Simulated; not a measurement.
# MgCl2H2, PBE: a self-consistent calculation at fixed positions

Program: an electronic-structure code (development build), plane waves with its own PAW datasets. The cell is a known structure type with other elements put in, then strained and with its atoms displaced. It was generated, and needn't be a real material.

## Input

Lengths are in Å, energies in eV and positions fractional. Keys for the starting density, mixing and convergence are left out.

```yaml
crystal:
  lattice:
    - [1.913556, 3.314364, 0.000565]
    - [-3.827537, 0.000238, -0.000319]
    - [0.000483, 0.000709, 5.794424]
  atoms:
    - { symbol: Mg, position: [0.976957, 0.987835, 0.000773] }
    - { symbol: Cl, position: [0.66726, 0.32917, 0.232783] }
    - { symbol: Cl, position: [0.322069, 0.666195, 0.785363] }
    - { symbol: H, position: [0.655813, 0.336467, 0.417567] }
    - { symbol: H, position: [0.331754, 0.653797, 0.587142] }
kpoints:
  mp_grid: { grid: [5, 5, 3], shift: [0.0, 0.0, 0.5] }
magnetization:
  spin_polarized: false
scf:
  occupations: { method: fermi_dirac }
  lower_state_search: "off"
hamiltonian:
  pseudopotentials: { kind: paw }
  xc: pbe
basis:
  ecutwfc: 420
```

## Result

- Free energy: -4109.3008 eV per cell, -821.8602 eV per atom (its zero depends on the PAW datasets)
- Energy extrapolated to zero smearing: -4109.2356 eV per cell
- Valence electrons: 26
- k-points at the start of the run: 38
- Spin: not polarised

Electrons near each atom are the smooth valence density's integral over a sphere (radii in Å: Mg 1.40, Cl 1.28, H 0.66). The spheres may overlap, only waves up to 11 Å⁻¹ are summed, and the values aren't ionic charges.

| Atom | Electrons |
|---|---|
| Mg 1 | 9.10 |
| Cl 2 | 6.65 |
| Cl 3 | 6.61 |
| H 4 | 1.11 |
| H 5 | 0.98 |

Long-wave Fourier components of the smooth valence density, as its integral over the cell times exp(-iG·r), in electrons:

| h k l | d, Å | Re | Im |
|---|---|---|---|
| 0 0 1 | 5.794 | 9.21 | -0.14 |
| 0 1 0 | 3.315 | 2.84 | 0.52 |
| 1 -1 0 | 3.314 | 2.59 | 0.45 |
| 1 0 0 | 3.314 | 2.99 | 0.88 |
| 0 0 2 | 2.897 | 1.17 | 0.68 |
| 1 -1 1 | 2.877 | 0.88 | 0.67 |
| 1 0 1 | 2.877 | 13.1 | 0.88 |
| 0 1 -1 | 2.877 | 13.0 | 0.96 |
| 0 1 1 | 2.877 | 0.93 | 0.77 |
| 1 0 -1 | 2.877 | 0.82 | 0.48 |
| 1 -1 -1 | 2.877 | 12.6 | 0.87 |
| 1 -1 2 | 2.182 | 7.55 | 0.27 |
| 1 0 2 | 2.182 | 7.84 | 0.55 |
| 0 1 -2 | 2.182 | 7.93 | 0.86 |

This state isn't known to be the ground state.
